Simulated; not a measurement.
# S6Tl4Sn2, r2SCAN: a self-consistent calculation at fixed positions

Program: an electronic-structure code (development build), plane waves with its own PAW datasets. The cell is disordered. It was generated, and needn't be a real material.

## Input

Lengths are in Å, energies in eV and positions fractional. Keys for the starting density, mixing and convergence are left out.

```yaml
crystal:
  lattice:
    - [7.393977, -0.669215, 0.116689]
    - [-0.375732, 7.209447, -0.868395]
    - [-1.145748, -0.0594, 6.243133]
  atoms:
    - { symbol: S, position: [0.101601, 0.612156, 0.111196] }
    - { symbol: S, position: [0.517722, 0.1095, 0.646579] }
    - { symbol: Tl, position: [0.263417, 0.328111, 0.372324] }
    - { symbol: Tl, position: [0.851995, 0.324432, 0.512436] }
    - { symbol: Tl, position: [0.197281, 0.217214, 0.85031] }
    - { symbol: Tl, position: [0.360295, 0.647941, 0.789599] }
    - { symbol: Sn, position: [0.453519, 0.996054, 0.167045] }
    - { symbol: Sn, position: [0.052645, 0.842397, 0.506854] }
    - { symbol: S, position: [0.589425, 0.397743, 0.123168] }
    - { symbol: S, position: [0.646364, 0.7908, 0.483867] }
    - { symbol: S, position: [0.842114, 0.166157, 0.034264] }
    - { symbol: S, position: [0.772251, 0.780726, 0.915281] }
kpoints:
  mp_grid: { grid: [3, 3, 3], shift: [0.5, 0.0, 0.5] }
magnetization:
  spin_polarized: false
scf:
  occupations: { method: fermi_dirac, width: 0.039 }
  lower_state_search: "off"
hamiltonian:
  pseudopotentials: { kind: paw }
  xc: r2scan
basis:
  ecutwfc: 500
```

## Result

- Free energy: -63343.1606 eV per cell, -5278.5967 eV per atom (its zero depends on the PAW datasets)
- Energy extrapolated to zero smearing: -63343.1450 eV per cell
- Valence electrons: 116
- k-points at the start of the run: 14
- Spin: not polarised

Electrons near each atom are the smooth valence density's integral over a sphere (radii in Å: S 1.32, Tl 1.40, Sn 1.40). The spheres may overlap, only waves up to 11 Å⁻¹ are summed, and the values aren't ionic charges.

| Atom | Electrons |
|---|---|
| S 1 | 5.04 |
| S 2 | 5.07 |
| Tl 3 | 11.22 |
| Tl 4 | 11.16 |
| Tl 5 | 11.24 |
| Tl 6 | 11.19 |
| Sn 7 | 11.95 |
| Sn 8 | 11.90 |
| S 9 | 5.03 |
| S 10 | 4.98 |
| S 11 | 4.96 |
| S 12 | 4.91 |

Long-wave Fourier components of the smooth valence density, as the integral over the cell of the density times exp(-iG·r), in electrons:

| h k l | d, Å | Re | Im |
|---|---|---|---|
| 1 0 0 | 7.225 | -2.91 | -15.4 |
| 0 1 0 | 7.122 | 4.92 | -8.96 |
| 0 0 1 | 6.197 | -6.66 | 0.76 |
| 1 -1 0 | 5.551 | -2.54 | 4.13 |
| 1 0 -1 | 5.198 | -15.6 | -7.29 |
| 0 1 -1 | 5.049 | 7.41 | 2.99 |
| 1 1 0 | 4.699 | -7.66 | 1.51 |
| 0 1 1 | 4.373 | -4.04 | -3.06 |
| 1 0 1 | 4.328 | -8.72 | 0.79 |
| 1 1 -1 | 4.203 | -10.8 | -12.3 |
| 1 -1 -1 | 4.195 | 8.69 | -1.92 |
| 1 -1 1 | 4.077 | -9.03 | 14.1 |
| 2 0 0 | 3.612 | -3.03 | 5.35 |
| 0 2 0 | 3.561 | -19.0 | 7.66 |

This state isn't known to be the ground state.
